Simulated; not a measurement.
# Bi4Cu4S8, r2SCAN: a self-consistent calculation at fixed positions

Program: an electronic-structure code (development build), plane waves with its own PAW datasets. The cell is a slab in vacuum. It was generated, and needn't be a real material.

## Input

Lengths are in Å, energies in eV and positions fractional. Keys for the starting density, mixing and convergence are left out.

```yaml
crystal:
  lattice:
    - [14.809532, 0.0, 0.0]
    - [0.02073, -4.030866, 0.0]
    - [0.0, 0.0, 15.094479]
  atoms:
    - { symbol: Bi, position: [0.067744, 0.275844, 0.102824] }
    - { symbol: Bi, position: [0.55005, 0.762492, 0.118621] }
    - { symbol: Bi, position: [0.425726, 0.259434, 0.302989] }
    - { symbol: Bi, position: [0.918546, 0.761348, 0.315787] }
    - { symbol: Cu, position: [0.829108, 0.261172, 0.103616] }
    - { symbol: Cu, position: [0.323425, 0.730041, 0.112653] }
    - { symbol: Cu, position: [0.658521, 0.290463, 0.320942] }
    - { symbol: Cu, position: [0.165268, 0.729836, 0.314983] }
    - { symbol: S, position: [0.813421, 0.280053, 0.377873] }
    - { symbol: S, position: [0.318067, 0.753974, 0.265224] }
    - { symbol: S, position: [0.666758, 0.286507, 0.160507] }
    - { symbol: S, position: [0.171835, 0.73329, 0.051345] }
    - { symbol: S, position: [0.08926, 0.256815, 0.258896] }
    - { symbol: S, position: [0.585665, 0.77024, 0.368527] }
    - { symbol: S, position: [0.403671, 0.236307, 0.048021] }
    - { symbol: S, position: [0.896956, 0.783588, 0.152129] }
kpoints:
  mp_grid: { grid: [2, 5, 1], shift: [0.0, 0.0, 0.0] }
magnetization:
  spin_polarized: false
scf:
  occupations: { method: methfessel_paxton, width: 0.1971 }
  lower_state_search: "off"
hamiltonian:
  pseudopotentials: { kind: paw }
  xc: r2scan
basis:
  ecutwfc: 500
```

## Result

- Free energy: -83414.9238 eV per cell, -5213.4327 eV per atom (its zero depends on the PAW datasets)
- Energy extrapolated to zero smearing: -83414.9234 eV per cell
- Valence electrons: 184
- k-points at the start of the run: 6
- Spin: not polarised

Electrons near each atom are the smooth valence density's integral over a sphere (radii in Å: Bi 1.40, Cu 1.40, S 1.32). The spheres may overlap, only waves up to 11 Å⁻¹ are summed, and the values aren't ionic charges.

| Atom | Electrons |
|---|---|
| Bi 1 | 12.78 |
| Bi 2 | 12.54 |
| Bi 3 | 12.62 |
| Bi 4 | 12.69 |
| Cu 5 | 18.27 |
| Cu 6 | 18.35 |
| Cu 7 | 18.38 |
| Cu 8 | 18.25 |
| S 9 | 5.20 |
| S 10 | 5.39 |
| S 11 | 5.28 |
| S 12 | 5.27 |
| S 13 | 5.41 |
| S 14 | 5.15 |
| S 15 | 5.11 |
| S 16 | 5.38 |

Long-wave Fourier components of the smooth valence density, as its integral over the cell times exp(-iG·r), in electrons:

| h k l | d, Å | Re | Im |
|---|---|---|---|
| 0 0 1 | 15.095 | 33.8 | -136 |
| 1 0 0 | 14.809 | -1.64 | -1.57 |
| 1 0 1 | 10.571 | 2.17 | -9.38 |
| 1 0 -1 | 10.571 | 1.47 | -11.9 |
| 0 0 2 | 7.547 | -37.0 | -19.9 |
| 2 0 0 | 7.405 | -7.61 | 0.84 |
| 1 0 2 | 6.724 | -6.01 | -2.02 |
| 1 0 -2 | 6.724 | 7.69 | 2.47 |
| 2 0 1 | 6.648 | -3.77 | 21.7 |
| 2 0 -1 | 6.648 | 2.50 | 11.1 |
| 2 0 2 | 5.286 | 23.4 | 10.8 |
| 2 0 -2 | 5.286 | -23.6 | 11.2 |
| 0 0 3 | 5.032 | 31.5 | -36.6 |
| 3 0 0 | 4.936 | -6.12 | 2.31 |

This state isn't known to be the ground state.
